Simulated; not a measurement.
# Pt2Ta2N2, r2SCAN: a self-consistent calculation at fixed positions

Program: an electronic-structure code (development build), plane waves with its own PAW datasets. The cell is a known structure type with other elements put in, then strained and with its atoms displaced. It was generated, and needn't be a real material.

## Input

Lengths are in Å, energies in eV and positions fractional. Keys for the starting density, mixing and convergence are left out.

```yaml
crystal:
  lattice:
    - [3.045051, 0.023196, 0.041539]
    - [0.023196, 2.99936, -0.026709]
    - [0.105161, -0.067619, 7.797423]
  atoms:
    - { symbol: Pt, position: [0.989405, 0.48019, 0.905159] }
    - { symbol: Pt, position: [0.497815, 0.997586, 0.102836] }
    - { symbol: Ta, position: [0.992679, 0.484277, 0.333205] }
    - { symbol: Ta, position: [0.499758, 0.019, 0.66523] }
    - { symbol: "N", position: [0.005188, 0.482499, 0.608097] }
    - { symbol: "N", position: [0.488666, 0.004287, 0.38554] }
kpoints:
  mp_grid: { grid: [6, 6, 3], shift: [0.0, 0.0, 0.5] }
magnetization:
  spin_polarized: false
scf:
  occupations: { method: fermi_dirac, width: 0.0133 }
  lower_state_search: "off"
hamiltonian:
  pseudopotentials: { kind: paw }
  xc: r2scan
basis:
  ecutwfc: 500
```

## Result

- Free energy: -45735.6118 eV per cell, -7622.6020 eV per atom (its zero depends on the PAW datasets)
- Energy extrapolated to zero smearing: -45735.6109 eV per cell
- Valence electrons: 72
- k-points at the start of the run: 56
- Spin: not polarised

Electrons near each atom are the smooth valence density's integral over a sphere (radii in Å: Pt 1.40, Ta 1.40, N 1.02). The spheres may overlap, only waves up to 11 Å⁻¹ are summed, and the values aren't ionic charges.

| Atom | Electrons |
|---|---|
| Pt 1 | 17.35 |
| Pt 2 | 17.42 |
| Ta 3 | 11.60 |
| Ta 4 | 11.53 |
| N 5 | 5.17 |
| N 6 | 5.18 |

Long-wave Fourier components of the smooth valence density, as its integral over the cell times exp(-iG·r), in electrons:

| h k l | d, Å | Re | Im |
|---|---|---|---|
| 0 0 1 | 7.794 | 8.24 | -0.87 |
| 0 0 2 | 3.897 | 1.60 | -0.45 |
| 1 0 0 | 3.044 | 0.01 | 0.50 |
| 0 1 0 | 2.999 | 0.06 | -3.15 |
| 1 0 1 | 2.862 | -0.06 | 6.22 |
| 0 1 -1 | 2.816 | -1.30 | 5.71 |
| 1 0 -1 | 2.809 | 0.55 | -5.01 |
| 0 1 1 | 2.782 | 0.88 | -5.51 |
| 0 0 3 | 2.598 | 8.28 | 0.75 |
| 1 0 2 | 2.431 | 0.21 | 19.4 |
| 0 1 -2 | 2.397 | -1.69 | 19.0 |
| 1 0 -2 | 2.368 | 1.64 | -18.6 |
| 0 1 2 | 2.356 | -0.12 | -18.3 |
| 1 1 0 | 2.153 | -26.9 | -1.98 |

This state isn't known to be the ground state.
